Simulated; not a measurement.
# AuGd2Si4Al6, a composed functional: a self-consistent calculation at fixed positions

Program: an electronic-structure code (development build), plane waves with its own PAW datasets. The cell matches entry 4312596 of the Crystallography Open Database, at 1.008 times its volume per atom.

## Input

Lengths are in Å, energies in eV and positions fractional. Keys for the starting density, mixing and convergence are left out.

```yaml
crystal:
  lattice:
    - [4.185662, 0.0, 0.0]
    - [-2.092831, 3.62489, 0.0]
    - [-2.092831, 1.208297, 16.907803]
  atoms:
    - { symbol: Au, position: [0.0, 0.0, 0.0] }
    - { symbol: Gd, position: [0.43407, 0.56593, 0.30231] }
    - { symbol: Gd, position: [0.56593, 0.43407, 0.69769] }
    - { symbol: Si, position: [0.13538, 0.86462, 0.40614] }
    - { symbol: Si, position: [0.86462, 0.13538, 0.59386] }
    - { symbol: Si, position: [0.73343, 0.26657, 0.20019] }
    - { symbol: Si, position: [0.26657, 0.73343, 0.79981] }
    - { symbol: Al, position: [0.81469, 0.18531, 0.44397] }
    - { symbol: Al, position: [0.18531, 0.81469, 0.55603] }
    - { symbol: Al, position: [0.68268, 0.31732, 0.04794] }
    - { symbol: Al, position: [0.31732, 0.68268, 0.95206] }
    - { symbol: Al, position: [0.05126, 0.94874, 0.15378] }
    - { symbol: Al, position: [0.94874, 0.05126, 0.84622] }
kpoints:
  mp_grid: { grid: [5, 5, 1], shift: [0.5, 0.5, 0.5] }
magnetization:
  spin_polarized: false
scf:
  occupations: { method: fermi_dirac, width: 0.0207 }
  lower_state_search: "off"
hamiltonian:
  pseudopotentials: { kind: paw }
  xc: { exchange: { rpbe: 0.57, rpw86: 0.43 }, correlation: pbe }
basis:
  ecutwfc: 420
```

## Result

- Free energy: -37747.2928 eV per cell, -2903.6379 eV per atom (its zero depends on the PAW datasets)
- Energy extrapolated to zero smearing: -37747.2856 eV per cell
- Valence electrons: 89
- k-points at the start of the run: 9
- Spin: not polarised

Electrons near each atom are the smooth valence density's integral over a sphere (radii in Å: Au 1.40, Gd 1.40, Si 1.40, Al 1.40). The spheres may overlap, only waves up to 11 Å⁻¹ are summed, and the values aren't ionic charges.

| Atom | Electrons |
|---|---|
| Au 1 | 18.29 |
| Gd 2 | 15.88 |
| Gd 3 | 15.88 |
| Si 4 | 3.54 |
| Si 5 | 3.54 |
| Si 6 | 3.49 |
| Si 7 | 3.49 |
| Al 8 | 2.20 |
| Al 9 | 2.20 |
| Al 10 | 2.31 |
| Al 11 | 2.31 |
| Al 12 | 2.15 |
| Al 13 | 2.15 |

Long-wave Fourier components of the smooth valence density, as its integral over the cell times exp(-iG·r), in electrons:

| h k l | d, Å | Re | Im |
|---|---|---|---|
| 0 0 1 | 16.908 | 6.61 | 0.00 |
| 0 0 2 | 8.454 | -5.35 | 0.00 |
| 0 0 3 | 5.636 | 34.8 | 0.00 |
| 0 0 4 | 4.227 | 19.1 | 0.00 |
| 1 0 0 | 3.616 | -5.01 | 0.00 |
| 0 1 0 | 3.616 | -5.01 | 0.00 |
| 1 -1 -1 | 3.616 | -4.95 | 0.00 |
| 1 0 -1 | 3.588 | 24.8 | 0.00 |
| 0 1 1 | 3.588 | 24.8 | 0.00 |
| 1 -1 0 | 3.588 | 24.8 | 0.00 |
| 1 0 1 | 3.485 | 11.1 | 0.00 |
| 0 1 -1 | 3.485 | 11.1 | 0.00 |
| 1 -1 -2 | 3.485 | 11.1 | 0.00 |
| 1 0 -2 | 3.413 | 21.1 | 0.00 |

This state isn't known to be the ground state.
